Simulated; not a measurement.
# InRb2Cl6Na, a composed functional: a self-consistent calculation at fixed positions

Program: an electronic-structure code (development build), plane waves with its own PAW datasets. The cell is a known structure type with other elements put in, at an estimated volume. It was generated, and needn't be a real material.

## Input

Lengths are in Å, energies in eV and positions fractional. Keys for the starting density, mixing and convergence are left out.

```yaml
crystal:
  lattice:
    - [0.0, 5.327127, 5.327127]
    - [5.327127, 0.0, 5.327127]
    - [5.327127, 5.327127, 0.0]
  atoms:
    - { symbol: In, position: [0.5, 0.5, 0.5] }
    - { symbol: Rb, position: [0.25, 0.25, 0.25] }
    - { symbol: Rb, position: [0.75, 0.75, 0.75] }
    - { symbol: Cl, position: [0.73859, 0.26141, 0.26141] }
    - { symbol: Cl, position: [0.26141, 0.73859, 0.26141] }
    - { symbol: Cl, position: [0.26141, 0.73859, 0.73859] }
    - { symbol: Cl, position: [0.73859, 0.26141, 0.73859] }
    - { symbol: Cl, position: [0.26141, 0.26141, 0.73859] }
    - { symbol: Cl, position: [0.73859, 0.73859, 0.26141] }
    - { symbol: Na, position: [0.0, 0.0, 0.0] }
kpoints:
  mp_grid: { grid: [2, 2, 2], shift: [0, 0, 0] }
magnetization:
  spin_polarized: false
scf:
  occupations: { method: fermi_dirac }
hamiltonian:
  pseudopotentials: { kind: paw }
  xc:
    exchange: pbe
    correlation: pbe
    exx: [{ coeff: 0.227, omega: 1.057 }, { coeff: 0.096 }]
basis:
  ecutwfc: 420
```

## Result

The hybrid ran on the mesh above. Its free energy and density were then corrected to a 3×3×3 mesh, by adding the change that a PBE run showed between the two meshes.

- Free energy: -20122.4953 eV per cell, -2012.2495 eV per atom (its zero depends on the PAW datasets)
- Valence electrons: 82
- k-points at the start of the run: 3
- Spin: not polarised

Electrons near each atom are the smooth valence density's integral over a sphere (radii in Å: In 1.40, Rb 1.40, Cl 1.28, Na 1.40). The spheres may overlap, only waves up to 11 Å⁻¹ are summed, and the values aren't ionic charges.

| Atom | Electrons |
|---|---|
| In 1 | 11.31 |
| Rb 2 | 7.42 |
| Rb 3 | 7.42 |
| Cl 4 | 6.23 |
| Cl 5 | 6.23 |
| Cl 6 | 6.23 |
| Cl 7 | 6.23 |
| Cl 8 | 6.23 |
| Cl 9 | 6.23 |
| Na 10 | 8.24 |

Long-wave Fourier components of the smooth valence density, as its integral over the cell times exp(-iG·r), in electrons:

| h k l | d, Å | Re | Im |
|---|---|---|---|
| 0 1 0 | 6.151 | -5.48 | 0.00 |
| 1 0 0 | 6.151 | -5.48 | 0.00 |
| 0 0 1 | 6.151 | -5.48 | 0.00 |
| 1 1 1 | 6.151 | -5.48 | 0.00 |
| 0 1 1 | 5.327 | 16.5 | 0.00 |
| 1 0 1 | 5.327 | 16.5 | 0.00 |
| 1 1 0 | 5.327 | 16.5 | 0.00 |
| 1 -1 0 | 3.767 | 17.4 | 0.00 |
| 1 2 1 | 3.767 | 17.4 | 0.00 |
| 2 1 1 | 3.767 | 17.4 | 0.00 |
| 0 1 -1 | 3.767 | 17.4 | 0.00 |
| 1 0 -1 | 3.767 | 17.4 | 0.00 |
| 1 1 2 | 3.767 | 17.4 | 0.00 |
| 0 2 1 | 3.212 | -0.51 | 0.00 |

This state isn't known to be the ground state.
